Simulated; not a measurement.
# C4O8Cs4, PBE: a self-consistent calculation at fixed positions

Program: an electronic-structure code (development build), plane waves with its own PAW datasets. The cell is a known structure type with other elements put in, then strained and with its atoms displaced. It was generated, and needn't be a real material.

## Input

Lengths are in Å, energies in eV and positions fractional. Keys for the starting density, mixing and convergence are left out.

```yaml
crystal:
  lattice:
    - [11.759302, 0.009952, 0.042513]
    - [0.005549, 6.594651, -0.023144]
    - [0.013642, -0.013318, 3.793232]
  atoms:
    - { symbol: C, position: [0.435122, 0.06639, 0.999548] }
    - { symbol: C, position: [0.562004, 0.932841, 0.983427] }
    - { symbol: C, position: [0.947422, 0.437192, 0.017364] }
    - { symbol: C, position: [0.059364, 0.567269, 0.992906] }
    - { symbol: O, position: [0.450056, 0.255509, 0.984405] }
    - { symbol: O, position: [0.549551, 0.737763, 0.993924] }
    - { symbol: O, position: [0.952973, 0.247271, 0.995389] }
    - { symbol: O, position: [0.047661, 0.763173, 0.979526] }
    - { symbol: O, position: [0.347984, 0.970839, 0.997666] }
    - { symbol: O, position: [0.660864, 0.033913, 0.003094] }
    - { symbol: O, position: [0.855198, 0.534732, 0.005533] }
    - { symbol: O, position: [0.148969, 0.467244, 0.002173] }
    - { symbol: Cs, position: [0.348528, 0.595938, 0.496265] }
    - { symbol: Cs, position: [0.649331, 0.398739, 0.478813] }
    - { symbol: Cs, position: [0.85523, 0.895971, 0.508892] }
    - { symbol: Cs, position: [0.151939, 0.085014, 0.505254] }
kpoints:
  mp_grid: { grid: [2, 3, 5], shift: [0.5, 0.0, 0.0] }
magnetization:
  spin_polarized: false
scf:
  occupations: { method: fermi_dirac }
  lower_state_search: "off"
hamiltonian:
  pseudopotentials: { kind: paw }
  xc: pbe
basis:
  ecutwfc: 420
```

## Result

- Free energy: -28230.6018 eV per cell, -1764.4126 eV per atom (its zero depends on the PAW datasets)
- Energy extrapolated to zero smearing: -28230.6018 eV per cell
- Valence electrons: 100
- k-points at the start of the run: 15
- Spin: not polarised

Electrons near each atom are the smooth valence density's integral over a sphere (radii in Å: C 1.06, O 0.95, Cs 1.40). The spheres may overlap, only waves up to 11 Å⁻¹ are summed, and the values aren't ionic charges.

| Atom | Electrons |
|---|---|
| C 1 | 5.67 |
| C 2 | 4.96 |
| C 3 | 5.59 |
| C 4 | 5.48 |
| O 5 | 5.94 |
| O 6 | 5.87 |
| O 7 | 5.95 |
| O 8 | 5.88 |
| O 9 | 6.04 |
| O 10 | 5.81 |
| O 11 | 5.95 |
| O 12 | 5.97 |
| Cs 13 | 6.71 |
| Cs 14 | 6.71 |
| Cs 15 | 6.71 |
| Cs 16 | 6.71 |

Long-wave Fourier components of the smooth valence density, as the integral over the cell of the density times exp(-iG·r), in electrons:

| h k l | d, Å | Re | Im |
|---|---|---|---|
| 1 0 0 | 11.759 | 0.95 | -0.39 |
| 0 1 0 | 6.595 | 0.13 | 0.46 |
| 2 0 0 | 5.880 | 12.9 | 0.29 |
| 1 1 0 | 5.756 | -10.3 | 0.58 |
| 1 -1 0 | 5.748 | -10.2 | -1.01 |
| 2 1 0 | 4.392 | -1.58 | 0.30 |
| 2 -1 0 | 4.385 | -1.22 | -0.23 |
| 3 0 0 | 3.920 | 1.60 | 0.04 |
| 0 0 1 | 3.793 | 33.7 | 1.04 |
| 1 0 1 | 3.618 | 1.32 | 0.22 |
| 1 0 -1 | 3.602 | -0.26 | -0.08 |
| 3 1 0 | 3.372 | 2.35 | -1.96 |
| 3 -1 0 | 3.367 | 4.21 | -0.53 |
| 0 1 -1 | 3.298 | 0.51 | -1.66 |

This state isn't known to be the ground state.
